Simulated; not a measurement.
# SbNi2Li3O6, PBE: a self-consistent calculation at fixed positions

Program: an electronic-structure code (development build), plane waves with its own PAW datasets. The cell is a slab in vacuum. It was generated, and needn't be a real material.

## Input

Lengths are in Å, energies in eV and positions fractional. Keys for the starting density, mixing and convergence are left out.

```yaml
crystal:
  lattice:
    - [5.482145, 0.0, 0.0]
    - [-1.896345, 7.788529, 0.0]
    - [0.0, 0.0, 19.06000759]
  atoms:
    - { symbol: Sb, position: [0.186021, 0.774043, 0.49439572] }
    - { symbol: Ni, position: [0.61567, 0.606867, 0.54292684] }
    - { symbol: Ni, position: [0.715832, 0.906612, 0.44595995] }
    - { symbol: Li, position: [0.217679, 0.424286, 0.44694783] }
    - { symbol: Li, position: [0.12591, 0.11673, 0.54649984] }
    - { symbol: Li, position: [0.677015, 0.265689, 0.49624937] }
    - { symbol: O, position: [0.937703, 0.533572, 0.50268018] }
    - { symbol: O, position: [0.401603, 0.991299, 0.49516672] }
    - { symbol: O, position: [0.457838, 0.688105, 0.45287104] }
    - { symbol: O, position: [0.966049, 0.163635, 0.44761126] }
    - { symbol: O, position: [0.873134, 0.853428, 0.54426824] }
    - { symbol: O, position: [0.39179, 0.362171, 0.55404005] }
kpoints:
  mp_grid: { grid: [4, 3, 1], shift: [0.0, 0.5, 0.0] }
magnetization:
  spin_polarized: false
scf:
  occupations: { method: gaussian, width: 0.0762 }
  lower_state_search: "off"
hamiltonian:
  pseudopotentials: { kind: paw }
  xc: pbe
efield:
  axis: 3
  dipole_correction: true
basis:
  ecutwfc: 420
```

## Result

- Free energy: -22175.3881 eV per cell, -1847.9490 eV per atom (its zero depends on the PAW datasets)
- Energy extrapolated to zero smearing: -22175.3584 eV per cell
- Valence electrons: 96
- k-points at the start of the run: 7
- Spin: not polarised

Electrons near each atom are the smooth valence density's integral over a sphere (radii in Å: Sb 1.40, Ni 1.38, Li 1.40, O 0.95). The spheres may overlap, only waves up to 11 Å⁻¹ are summed, and the values aren't ionic charges.

| Atom | Electrons |
|---|---|
| Sb 1 | 13.58 |
| Ni 2 | 17.28 |
| Ni 3 | 17.28 |
| Li 4 | 2.62 |
| Li 5 | 2.74 |
| Li 6 | 2.63 |
| O 7 | 5.52 |
| O 8 | 5.65 |
| O 9 | 5.66 |
| O 10 | 5.44 |
| O 11 | 5.51 |
| O 12 | 5.44 |

Long-wave Fourier components of the smooth valence density, as the integral over the cell of the density times exp(-iG·r), in electrons:

| h k l | d, Å | Re | Im |
|---|---|---|---|
| 0 0 1 | 19.060 | -91.9 | -1.99 |
| 0 0 2 | 9.530 | 80.4 | 3.50 |
| 0 1 0 | 7.788 | 2.90 | 29.6 |
| 0 1 1 | 7.210 | -1.65 | -36.7 |
| 0 1 -1 | 7.210 | -3.56 | -20.6 |
| 0 0 3 | 6.353 | -63.5 | -4.19 |
| 0 1 2 | 6.031 | 0.09 | 40.8 |
| 0 1 -2 | 6.031 | 3.45 | 11.1 |
| 1 0 0 | 5.327 | -9.32 | 12.6 |
| 1 0 1 | 5.130 | 10.4 | -13.9 |
| 1 0 -1 | 5.130 | 7.01 | -9.22 |
| 1 -1 0 | 4.980 | 16.9 | 11.6 |
| 0 1 3 | 4.923 | 1.40 | -41.5 |
| 0 1 -3 | 4.923 | -2.59 | -2.10 |

This state isn't known to be the ground state. Spin polarisation was switched off, and a magnetic state may lie much lower.
